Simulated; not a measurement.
# SBi2Te2, a composed functional: a self-consistent calculation at fixed positions

Program: an electronic-structure code (development build), plane waves with its own PAW datasets. The cell is strained, with displaced atoms. It was generated, and needn't be a real material.

## Input

Lengths are in Å, energies in eV and positions fractional. Keys for the starting density, mixing and convergence are left out.

```yaml
crystal:
  lattice:
    - [0.9777, -4.039457, -0.074589]
    - [0.967692, -1.994835, -3.631748]
    - [9.247276, 3.840837, -0.015776]
  atoms:
    - { symbol: S, position: [0.010367, 0.985878, 0.008015] }
    - { symbol: Bi, position: [0.750272, 0.636708, 0.174661] }
    - { symbol: Bi, position: [0.217131, 0.391375, 0.825166] }
    - { symbol: Te, position: [0.599458, 0.175911, 0.364148] }
    - { symbol: Te, position: [0.441368, 0.765955, 0.632041] }
kpoints:
  mp_grid: { grid: [5, 5, 2], shift: [0.0, 0.0, 0.0] }
magnetization:
  spin_polarized: false
scf:
  occupations: { method: fermi_dirac }
  lower_state_search: "off"
hamiltonian:
  pseudopotentials: { kind: paw }
  xc: { exchange: { slater: 0.55, b88: 0.45 }, correlation: vwn5 }
basis:
  ecutwfc: 420
```

## Result

- Free energy: -39341.7244 eV per cell, -7868.3449 eV per atom (its zero depends on the PAW datasets)
- Energy extrapolated to zero smearing: -39341.7195 eV per cell
- Valence electrons: 68
- k-points at the start of the run: 26
- Spin: not polarised

Electrons near each atom are the smooth valence density's integral over a sphere (radii in Å: S 1.32, Bi 1.40, Te 1.40). The spheres may overlap, only waves up to 11 Å⁻¹ are summed, and the values aren't ionic charges.

| Atom | Electrons |
|---|---|
| S 1 | 5.27 |
| Bi 2 | 12.74 |
| Bi 3 | 12.71 |
| Te 4 | 14.12 |
| Te 5 | 14.08 |

Long-wave Fourier components of the smooth valence density, as its integral over the cell times exp(-iG·r), in electrons:

| h k l | d, Å | Re | Im |
|---|---|---|---|
| 0 0 1 | 9.802 | -1.87 | -0.52 |
| 0 0 2 | 4.901 | -11.8 | -0.52 |
| 1 1 0 | 3.660 | -6.35 | 0.13 |
| 0 1 0 | 3.590 | -3.96 | 2.52 |
| 0 1 1 | 3.528 | -10.2 | -4.04 |
| 1 1 -1 | 3.518 | -11.2 | -0.49 |
| 1 0 -1 | 3.498 | -7.02 | -2.25 |
| 1 0 0 | 3.466 | -13.2 | 2.34 |
| 1 1 1 | 3.346 | -0.84 | 0.47 |
| 0 0 3 | 3.267 | 2.64 | 0.09 |
| 0 1 -1 | 3.234 | -2.53 | 3.66 |
| 1 0 -2 | 3.146 | -0.30 | -3.05 |
| 0 1 2 | 3.102 | 36.2 | 2.27 |
| 1 0 1 | 3.078 | 35.7 | -0.89 |

This state isn't known to be the ground state.
